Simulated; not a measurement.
# GaCo, a composed functional: a self-consistent calculation at fixed positions

Program: an electronic-structure code (development build), plane waves with its own PAW datasets. The cell is a known structure type with other elements put in, at an estimated volume. It was generated, and needn't be a real material.

## Input

Lengths are in Å, energies in eV and positions fractional. Keys for the starting density, mixing and convergence are left out.

```yaml
crystal:
  lattice:
    - [2.915404, 0.0, 0.0]
    - [0.0, 2.915404, 0.0]
    - [0.0, 0.0, 2.915404]
  atoms:
    - { symbol: Ga, position: [0.0, 0.0, 0.0] }
    - { symbol: Co, position: [0.5, 0.5, 0.5] }
kpoints:
  mp_grid: { grid: [4, 4, 4], shift: [0, 0, 0] }
magnetization:
  spin_polarized: false
scf:
  occupations: { method: fermi_dirac }
hamiltonian:
  pseudopotentials: { kind: paw }
  xc: { preset: r2scan0, exx: 0.097 }
basis:
  ecutwfc: 500
```

## Result

The hybrid ran on the mesh above. Its free energy and density were then corrected to a 6×6×6 mesh, by adding the change that an r2SCAN run showed between the two meshes.

- Free energy: -8920.2109 eV per cell, -4460.1055 eV per atom (its zero depends on the PAW datasets)
- Valence electrons: 30
- k-points at the start of the run: 10
- Spin: not polarised

Electrons near each atom are the smooth valence density's integral over a sphere (radii in Å: Ga 1.40, Co 1.39). The spheres may overlap, only waves up to 11 Å⁻¹ are summed, and the values aren't ionic charges.

| Atom | Electrons |
|---|---|
| Ga 1 | 12.57 |
| Co 2 | 17.12 |

Long-wave Fourier components of the smooth valence density, as its integral over the cell times exp(-iG·r), in electrons:

| h k l | d, Å | Re | Im |
|---|---|---|---|
| 0 0 1 | 2.915 | -3.54 | 0.00 |
| 0 1 0 | 2.915 | -3.54 | 0.00 |
| 1 0 0 | 2.915 | -3.54 | 0.00 |
| 0 1 1 | 2.062 | 16.9 | 0.00 |
| 0 1 -1 | 2.062 | 16.9 | 0.00 |
| 1 0 1 | 2.062 | 16.9 | 0.00 |
| 1 0 -1 | 2.062 | 16.9 | 0.00 |
| 1 1 0 | 2.062 | 16.9 | 0.00 |
| 1 -1 0 | 2.062 | 16.9 | 0.00 |
| 1 1 1 | 1.683 | -2.11 | 0.00 |
| 1 1 -1 | 1.683 | -2.11 | 0.00 |
| 1 -1 1 | 1.683 | -2.11 | 0.00 |
| 1 -1 -1 | 1.683 | -2.11 | 0.00 |
| 0 0 2 | 1.458 | 12.1 | 0.00 |

This state isn't known to be the ground state.
